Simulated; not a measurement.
# ReO6Sr2Zn, r2SCAN: a self-consistent calculation at fixed positions

Program: an electronic-structure code (development build), plane waves with its own PAW datasets. The cell is strained, with displaced atoms. It was generated, and needn't be a real material.

## Input

Lengths are in Å, energies in eV and positions fractional. Keys for the starting density, mixing and convergence are left out.

```yaml
crystal:
  lattice:
    - [-0.006686, 5.752841, -0.00819]
    - [5.757303, -0.006686, -0.002033]
    - [2.876767, 2.878954, -4.135049]
  atoms:
    - { symbol: Re, position: [0.4826, 0.491199, 0.014707] }
    - { symbol: O, position: [0.241301, 0.260075, 0.505623] }
    - { symbol: O, position: [0.738441, 0.724023, 0.509203] }
    - { symbol: O, position: [0.222981, 0.289375, 0.005106] }
    - { symbol: O, position: [0.297019, 0.792386, 0.985073] }
    - { symbol: O, position: [0.782836, 0.729926, 0.983777] }
    - { symbol: O, position: [0.71209, 0.212266, 0.994398] }
    - { symbol: Sr, position: [0.759116, 0.259011, 0.492306] }
    - { symbol: Sr, position: [0.258304, 0.747682, 0.492669] }
    - { symbol: Zn, position: [0.98443, 0.996829, 0.01692] }
kpoints:
  mp_grid: { grid: [4, 4, 4], shift: [0.0, 0.0, 0.0] }
magnetization:
  spin_polarized: false
scf:
  occupations: { method: fermi_dirac }
  lower_state_search: "off"
hamiltonian:
  pseudopotentials: { kind: paw }
  xc: r2scan
basis:
  ecutwfc: 500
```

## Result

- Free energy: -24735.0409 eV per cell, -2473.5041 eV per atom (its zero depends on the PAW datasets)
- Energy extrapolated to zero smearing: -24734.9451 eV per cell
- Valence electrons: 83
- k-points at the start of the run: 36
- Spin: not polarised

Electrons near each atom are the smooth valence density's integral over a sphere (radii in Å: Re 1.40, O 0.95, Sr 1.40, Zn 1.40). The spheres may overlap, only waves up to 11 Å⁻¹ are summed, and the values aren't ionic charges.

| Atom | Electrons |
|---|---|
| Re 1 | 13.76 |
| O 2 | 5.66 |
| O 3 | 5.66 |
| O 4 | 5.71 |
| O 5 | 5.66 |
| O 6 | 5.65 |
| O 7 | 5.67 |
| Sr 8 | 7.98 |
| Sr 9 | 7.96 |
| Zn 10 | 11.60 |

Long-wave Fourier components of the smooth valence density, as its integral over the cell times exp(-iG·r), in electrons:

| h k l | d, Å | Re | Im |
|---|---|---|---|
| 1 0 1 | 4.727 | -2.42 | -0.31 |
| 0 1 1 | 4.725 | 0.13 | -0.24 |
| 0 1 0 | 4.722 | -2.12 | -0.32 |
| 1 0 0 | 4.714 | -2.00 | -0.09 |
| 0 0 1 | 4.130 | 17.8 | -1.04 |
| 1 -1 0 | 4.074 | 17.0 | 2.41 |
| 1 1 1 | 4.065 | 16.6 | 2.58 |
| 1 -1 1 | 2.903 | 15.5 | 0.07 |
| 1 1 2 | 2.901 | 15.1 | -0.21 |
| 1 -1 -1 | 2.898 | 14.9 | 2.15 |
| 1 1 0 | 2.893 | 14.7 | 0.94 |
| 0 2 1 | 2.879 | 17.5 | 0.50 |
| 2 0 1 | 2.876 | 17.2 | 1.82 |
| 1 0 2 | 2.486 | 0.07 | -0.51 |

This state isn't known to be the ground state.
